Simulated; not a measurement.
# HfRb2F6, r2SCAN: a self-consistent calculation at fixed positions

Program: an electronic-structure code (development build), plane waves with its own PAW datasets. The cell is a known structure type with other elements put in, at an estimated volume, with no exact symmetry. It was generated, and needn't be a real material.

## Input

Lengths are in Å, energies in eV and positions fractional. Keys for the starting density, mixing and convergence are left out.

```yaml
crystal:
  lattice:
    - [3.37717149, 5.67351951, -0.00842827]
    - [-3.2382806, 5.59333122, -0.09112799]
    - [0.06470974, -0.04497546, 5.06668722]
  atoms:
    - { symbol: Hf, position: [0.993976, 0.002661, 0.008511] }
    - { symbol: Rb, position: [0.332392, 0.332133, 0.692911] }
    - { symbol: Rb, position: [0.666595, 0.670763, 0.298547] }
    - { symbol: F, position: [0.161646, 0.673076, 0.194515] }
    - { symbol: F, position: [0.163979, 0.153869, 0.203428] }
    - { symbol: F, position: [0.678182, 0.14948, 0.193645] }
    - { symbol: F, position: [0.840105, 0.319853, 0.807479] }
    - { symbol: F, position: [0.319106, 0.841079, 0.805039] }
    - { symbol: F, position: [0.830329, 0.845729, 0.80024] }
kpoints:
  mp_grid: { grid: [3, 3, 4], shift: [0.5, 0.0, 0.5] }
magnetization:
  spin_polarized: false
scf:
  occupations: { method: gaussian, width: 0.02 }
  lower_state_search: "off"
hamiltonian:
  pseudopotentials: { kind: paw }
  xc: r2scan
basis:
  ecutwfc: 500
```

## Result

- Free energy: -27162.4487 eV per cell, -3018.0499 eV per atom (its zero depends on the PAW datasets)
- Energy extrapolated to zero smearing: -27162.4487 eV per cell
- Valence electrons: 86
- k-points at the start of the run: 18
- Spin: not polarised

Electrons near each atom are the smooth valence density's integral over a sphere (radii in Å: Hf 1.40, Rb 1.40, F 0.96). The spheres may overlap, only waves up to 11 Å⁻¹ are summed, and the values aren't ionic charges.

| Atom | Electrons |
|---|---|
| Hf 1 | 24.03 |
| Rb 2 | 7.43 |
| Rb 3 | 7.43 |
| F 4 | 6.72 |
| F 5 | 6.73 |
| F 6 | 6.74 |
| F 7 | 6.72 |
| F 8 | 6.72 |
| F 9 | 6.73 |

Long-wave Fourier components of the smooth valence density, as its integral over the cell times exp(-iG·r), in electrons:

| h k l | d, Å | Re | Im |
|---|---|---|---|
| 1 0 0 | 5.765 | 23.5 | 0.83 |
| 0 1 0 | 5.641 | 24.8 | -0.17 |
| 1 1 0 | 5.631 | 23.1 | 0.77 |
| 0 0 1 | 5.065 | 30.5 | -1.29 |
| 1 0 1 | 3.830 | 22.9 | 0.15 |
| 0 1 -1 | 3.828 | 23.8 | 1.07 |
| 1 1 -1 | 3.800 | 23.4 | 0.93 |
| 1 0 -1 | 3.781 | 24.2 | 2.26 |
| 1 1 1 | 3.732 | 24.5 | -0.22 |
| 0 1 1 | 3.712 | 23.4 | -1.18 |
| 1 -1 0 | 3.306 | 16.1 | 1.87 |
| 2 1 0 | 3.300 | 15.9 | 0.20 |
| 1 2 0 | 3.231 | 15.7 | 0.04 |
| 2 0 0 | 2.882 | -4.32 | 0.99 |

This state isn't known to be the ground state.
